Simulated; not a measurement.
# CY2AgCl, revPBE: a self-consistent calculation at fixed positions

Program: an electronic-structure code (development build), plane waves with its own PAW datasets. The cell is a stack of two films. It was generated, and needn't be a real material.

## Input

Lengths are in Å, energies in eV and positions fractional. Keys for the starting density, mixing and convergence are left out.

```yaml
crystal:
  lattice:
    - [3.839375, -0.033671, -0.003213]
    - [1.890526, 3.322154, -0.028136]
    - [-0.00828, -0.078944, 9.733385]
  atoms:
    - { symbol: C, position: [0.814239, 0.946264, 0.296547] }
    - { symbol: "Y", position: [0.142853, 0.265585, 0.167794] }
    - { symbol: "Y", position: [0.487638, 0.60546, 0.417107] }
    - { symbol: Ag, position: [0.954453, 0.893934, 0.904393] }
    - { symbol: Cl, position: [0.285238, 0.221084, 0.727137] }
kpoints:
  mp_grid: { grid: [5, 5, 2], shift: [0.0, 0.0, 0.0] }
magnetization:
  spin_polarized: false
scf:
  occupations: { method: fermi_dirac, width: 0.1129 }
  lower_state_search: "off"
hamiltonian:
  pseudopotentials: { kind: paw }
  xc: revpbe
basis:
  ecutwfc: 420
```

## Result

- Free energy: -16639.4944 eV per cell, -3327.8989 eV per atom (its zero depends on the PAW datasets)
- Energy extrapolated to zero smearing: -16639.4265 eV per cell
- Valence electrons: 52
- k-points at the start of the run: 26
- Spin: not polarised

Electrons near each atom are the smooth valence density's integral over a sphere (radii in Å: C 1.06, Y 1.40, Ag 1.40, Cl 1.28). The spheres may overlap, only waves up to 11 Å⁻¹ are summed, and the values aren't ionic charges.

| Atom | Electrons |
|---|---|
| C 1 | 3.63 |
| Y 2 | 8.88 |
| Y 3 | 8.90 |
| Ag 4 | 17.87 |
| Cl 5 | 6.17 |

Long-wave Fourier components of the smooth valence density, as its integral over the cell times exp(-iG·r), in electrons:

| h k l | d, Å | Re | Im |
|---|---|---|---|
| 0 0 1 | 9.732 | 9.26 | -0.64 |
| 0 0 2 | 4.866 | -2.54 | 15.5 |
| 1 0 0 | 3.353 | 11.1 | -2.61 |
| 0 1 0 | 3.338 | 8.87 | 3.10 |
| 1 1 0 | 3.303 | 3.99 | 7.56 |
| 0 0 3 | 3.244 | -4.66 | 5.50 |
| 1 0 1 | 3.177 | 16.7 | 6.16 |
| 0 1 -1 | 3.173 | 14.4 | -5.42 |
| 1 0 -1 | 3.164 | 16.9 | -3.85 |
| 0 1 1 | 3.142 | 8.00 | 8.08 |
| 1 1 -1 | 3.137 | 8.29 | 7.04 |
| 1 1 1 | 3.119 | -7.18 | 11.3 |
| 0 1 -2 | 2.774 | 14.3 | 2.19 |
| 1 0 2 | 2.770 | -7.86 | 8.72 |

This state isn't known to be the ground state.
